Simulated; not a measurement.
# Ag3Bi3Se6, r2SCAN: a self-consistent calculation at fixed positions

Program: an electronic-structure code (development build), plane waves with its own PAW datasets. The cell is a known structure type with other elements put in, at an estimated volume, with no exact symmetry. It was generated, and needn't be a real material.

## Input

Lengths are in Å, energies in eV and positions fractional. Keys for the starting density, mixing and convergence are left out.

```yaml
crystal:
  lattice:
    - [1.96600108, 3.54208251, 0.04291174]
    - [-2.15779899, 3.65281789, -0.06298941]
    - [0.49593925, -0.0542836, 20.54865321]
  atoms:
    - { symbol: Ag, position: [0.96016, 0.987629, 0.99922] }
    - { symbol: Ag, position: [0.345057, 0.299063, 0.667433] }
    - { symbol: Ag, position: [0.750419, 0.634566, 0.332163] }
    - { symbol: Bi, position: [0.03181, 0.008577, 0.501159] }
    - { symbol: Bi, position: [0.335121, 0.357763, 0.169178] }
    - { symbol: Bi, position: [0.656282, 0.664772, 0.83861] }
    - { symbol: Se, position: [0.980179, 0.004158, 0.257659] }
    - { symbol: Se, position: [0.976404, 0.016078, 0.749598] }
    - { symbol: Se, position: [0.350197, 0.30428, 0.920235] }
    - { symbol: Se, position: [0.677343, 0.637682, 0.071138] }
    - { symbol: Se, position: [0.312254, 0.342771, 0.402322] }
    - { symbol: Se, position: [0.617882, 0.686646, 0.595758] }
kpoints:
  mp_grid: { grid: [5, 5, 1], shift: [0.5, 0.5, 0.5] }
magnetization:
  spin_polarized: false
scf:
  occupations: { method: cold, width: 0.0778 }
  lower_state_search: "off"
hamiltonian:
  pseudopotentials: { kind: paw }
  xc: r2scan
basis:
  ecutwfc: 500
```

## Result

- Free energy: -92916.6894 eV per cell, -7743.0574 eV per atom (its zero depends on the PAW datasets)
- Energy extrapolated to zero smearing: -92916.6894 eV per cell
- Valence electrons: 198
- k-points at the start of the run: 13
- Spin: not polarised

Electrons near each atom are the smooth valence density's integral over a sphere (radii in Å: Ag 1.40, Bi 1.40, Se 1.40). The spheres may overlap, only waves up to 11 Å⁻¹ are summed, and the values aren't ionic charges.

| Atom | Electrons |
|---|---|
| Ag 1 | 17.93 |
| Ag 2 | 17.93 |
| Ag 3 | 18.03 |
| Bi 4 | 12.57 |
| Bi 5 | 12.59 |
| Bi 6 | 12.62 |
| Se 7 | 15.00 |
| Se 8 | 14.97 |
| Se 9 | 15.03 |
| Se 10 | 14.95 |
| Se 11 | 14.99 |
| Se 12 | 14.97 |

Long-wave Fourier components of the smooth valence density, as the integral over the cell of the density times exp(-iG·r), in electrons:

| h k l | d, Å | Re | Im |
|---|---|---|---|
| 0 0 1 | 20.529 | 1.79 | 0.44 |
| 0 0 2 | 10.264 | -2.03 | 3.09 |
| 0 0 3 | 6.843 | 27.6 | 2.80 |
| 0 0 4 | 5.132 | -2.30 | -2.90 |
| 0 0 5 | 4.106 | 2.48 | -1.88 |
| 0 1 0 | 3.656 | 0.07 | -4.30 |
| 0 1 -1 | 3.629 | -1.72 | -7.14 |
| 1 1 0 | 3.594 | -2.63 | 3.63 |
| 0 1 1 | 3.572 | 10.5 | 9.28 |
| 1 1 -1 | 3.542 | 8.29 | 3.87 |
| 1 1 1 | 3.538 | 8.26 | 7.31 |
| 0 1 -2 | 3.495 | -2.68 | 5.76 |
| 1 0 0 | 3.492 | 2.97 | 5.15 |
| 1 0 1 | 3.466 | 10.1 | -2.72 |

This state isn't known to be the ground state.
